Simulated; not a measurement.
# Si, a composed functional: a self-consistent calculation at fixed positions

Program: an electronic-structure code (development build), plane waves with its own PAW datasets. The system is an isolated atom, molecule or cluster in a periodic box.

## Input

Lengths are in Å, energies in eV and positions fractional. Keys for the starting density, mixing and convergence are left out.

```yaml
crystal:
  lattice:
    - [9.48366, 0.0, 0.0]
    - [0.0, 11.196525, 0.0]
    - [0.0, 0.0, 8.349589]
  atoms:
    - { symbol: Si, position: [0.922829, 0.788263, 0.516059] }
kpoints:
  mp_grid: { grid: [1, 1, 1], shift: [0.0, 0.0, 0.0] }
magnetization:
  spin_polarized: false
scf:
  occupations: { method: fermi_dirac, width: 0.0109 }
  lower_state_search: "off"
hamiltonian:
  pseudopotentials: { kind: paw }
  xc: { exchange: { slater: 0.52, b88: 0.48 }, correlation: pbe }
basis:
  ecutwfc: 420
```

## Result

- Free energy: -609.5091 eV per cell, -609.5091 eV per atom (its zero depends on the PAW datasets)
- Energy extrapolated to zero smearing: -609.4883 eV per cell
- Valence electrons: 4
- k-points at the start of the run: 1
- Spin: not polarised

Electrons near each atom are the smooth valence density's integral over a sphere (radii in Å: Si 1.40). The spheres may overlap, only waves up to 11 Å⁻¹ are summed, and the values aren't ionic charges.

| Atom | Electrons |
|---|---|
| Si 1 | 2.54 |

Long-wave Fourier components of the smooth valence density, as its integral over the cell times exp(-iG·r), in electrons:

| h k l | d, Å | Re | Im |
|---|---|---|---|
| 0 1 0 | 11.197 | 0.85 | 3.49 |
| 1 0 0 | 9.484 | 3.05 | 1.61 |
| 0 0 1 | 8.350 | -3.29 | 0.33 |
| 1 1 0 | 7.237 | -0.75 | 3.01 |
| 1 -1 0 | 7.237 | 2.06 | -2.32 |
| 0 1 1 | 6.693 | -1.00 | -2.81 |
| 0 1 -1 | 6.693 | -0.41 | -2.95 |
| 1 0 1 | 6.267 | -2.66 | -1.07 |
| 1 0 -1 | 6.267 | -2.39 | -1.58 |
| 0 2 0 | 5.598 | -2.32 | 1.21 |
| 1 1 1 | 5.468 | 0.37 | -2.56 |
| 1 1 -1 | 5.468 | 0.87 | -2.43 |
| 1 -1 1 | 5.468 | -1.51 | 2.10 |
| 1 -1 -1 | 5.468 | -1.90 | 1.75 |

This state isn't known to be the ground state.
